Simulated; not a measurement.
# Li2SnAg, a composed functional: a self-consistent calculation at fixed positions

Program: an electronic-structure code (development build), plane waves with its own PAW datasets. The cell is strained, with displaced atoms. It was generated, and needn't be a real material.

## Input

Lengths are in Å, energies in eV and positions fractional. Keys for the starting density, mixing and convergence are left out.

```yaml
crystal:
  lattice:
    - [-0.139492, 3.369607, 3.377954]
    - [3.241833, -0.023472, 3.261935]
    - [3.335241, 3.346995, -0.11688]
  atoms:
    - { symbol: Li, position: [0.285143, 0.293001, 0.150528] }
    - { symbol: Li, position: [0.731348, 0.738362, 0.751616] }
    - { symbol: Sn, position: [0.503898, 0.479413, 0.555321] }
    - { symbol: Ag, position: [0.004618, 0.999878, 0.02642] }
kpoints:
  mp_grid: { grid: [3, 3, 3], shift: [0, 0, 0] }
magnetization:
  spin_polarized: false
scf:
  occupations: { method: fermi_dirac }
hamiltonian:
  pseudopotentials: { kind: paw }
  xc:
    exchange: pbe
    correlation: pbe
    exx: { coeff: 0.194, omega: 0.257 }
basis:
  ecutwfc: 420
```

## Result

The hybrid ran on the mesh above. Its free energy and density were then corrected to a 5×5×5 mesh, by adding the change that a PBE run showed between the two meshes.

- Free energy: -14030.4547 eV per cell, -3507.6137 eV per atom (its zero depends on the PAW datasets)
- Valence electrons: 39
- k-points at the start of the run: 14
- Spin: not polarised

Electrons near each atom are the smooth valence density's integral over a sphere (radii in Å: Li 1.40, Sn 1.40, Ag 1.40). The spheres may overlap, only waves up to 11 Å⁻¹ are summed, and the values aren't ionic charges.

| Atom | Electrons |
|---|---|
| Li 1 | 2.88 |
| Li 2 | 2.76 |
| Sn 3 | 12.20 |
| Ag 4 | 17.96 |

Long-wave Fourier components of the smooth valence density, as the integral over the cell of the density times exp(-iG·r), in electrons:

| h k l | d, Å | Re | Im |
|---|---|---|---|
| 1 0 0 | 3.996 | 4.15 | -0.15 |
| 0 0 1 | 3.960 | 6.61 | 1.36 |
| 0 1 0 | 3.817 | 4.21 | -1.18 |
| 1 1 1 | 3.781 | 4.98 | -0.46 |
| 1 1 0 | 3.372 | 18.9 | 1.11 |
| 1 0 1 | 3.370 | 17.9 | -6.93 |
| 0 1 1 | 3.352 | 18.3 | -5.01 |
| 1 0 -1 | 2.464 | 19.6 | 2.57 |
| 1 -1 0 | 2.393 | 20.0 | -1.15 |
| 0 1 -1 | 2.385 | 18.5 | 3.56 |
| 2 1 1 | 2.382 | 19.4 | -3.66 |
| 1 1 2 | 2.360 | 17.5 | -5.77 |
| 1 2 1 | 2.299 | 19.0 | -2.44 |
| 2 1 0 | 2.074 | 4.80 | -1.25 |

This state isn't known to be the ground state.
